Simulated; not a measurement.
# Ga2Pt2Mn2, PBEsol: a self-consistent calculation at fixed positions

Program: an electronic-structure code (development build), plane waves with its own PAW datasets. The cell is strained, with displaced atoms. It was generated, and needn't be a real material.

## Input

Lengths are in Å, energies in eV and positions fractional. Keys for the starting density, mixing and convergence are left out.

```yaml
crystal:
  lattice:
    - [4.409441, -0.061165, -0.139308]
    - [-2.257691, 3.760555, 0.122616]
    - [-0.179478, 0.07879, 5.650726]
  atoms:
    - { symbol: Ga, position: [0.281325, 0.648805, 0.766352] }
    - { symbol: Ga, position: [0.675459, 0.345742, 0.217683] }
    - { symbol: Pt, position: [0.30322, 0.652271, 0.286578] }
    - { symbol: Pt, position: [0.655833, 0.343781, 0.728954] }
    - { symbol: Mn, position: [0.00956, 0.974099, 0.024255] }
    - { symbol: Mn, position: [0.037222, 0.025751, 0.455775] }
kpoints:
  mp_grid: { grid: [5, 5, 3], shift: [0.5, 0.5, 0.0] }
magnetization:
  spin_polarized: false
scf:
  occupations: { method: fermi_dirac }
  lower_state_search: "off"
hamiltonian:
  pseudopotentials: { kind: paw }
  xc: pbesol
basis:
  ecutwfc: 420
```

## Result

- Free energy: -39991.0430 eV per cell, -6665.1738 eV per atom (its zero depends on the PAW datasets)
- Energy extrapolated to zero smearing: -39990.8495 eV per cell
- Valence electrons: 92
- k-points at the start of the run: 38
- Spin: not polarised

Electrons near each atom are the smooth valence density's integral over a sphere (radii in Å: Ga 1.40, Pt 1.40, Mn 1.40). The spheres may overlap, only waves up to 11 Å⁻¹ are summed, and the values aren't ionic charges.

| Atom | Electrons |
|---|---|
| Ga 1 | 12.27 |
| Ga 2 | 12.36 |
| Pt 3 | 17.13 |
| Pt 4 | 17.02 |
| Mn 5 | 14.33 |
| Mn 6 | 14.42 |

Long-wave Fourier components of the smooth valence density, as the integral over the cell of the density times exp(-iG·r), in electrons:

| h k l | d, Å | Re | Im |
|---|---|---|---|
| 0 0 1 | 5.641 | -1.69 | -5.24 |
| 1 -1 0 | 3.836 | -1.07 | -6.39 |
| 1 0 0 | 3.747 | 5.12 | -5.79 |
| 0 1 0 | 3.728 | -3.22 | -0.37 |
| 1 -1 -1 | 3.278 | -3.63 | 0.96 |
| 1 0 -1 | 3.180 | 4.63 | 8.64 |
| 0 1 1 | 3.149 | 4.14 | -3.04 |
| 1 -1 1 | 3.075 | 4.28 | -7.45 |
| 0 1 -1 | 3.072 | -2.05 | 6.41 |
| 1 0 1 | 3.065 | -1.94 | -1.15 |
| 0 0 2 | 2.820 | -17.7 | 2.43 |
| 1 -1 -2 | 2.350 | 40.2 | -1.51 |
| 1 0 -2 | 2.298 | 16.1 | -3.65 |
| 0 1 2 | 2.279 | 24.5 | 2.28 |

This state isn't known to be the ground state. Spin polarisation was switched off, and a magnetic state may lie much lower.
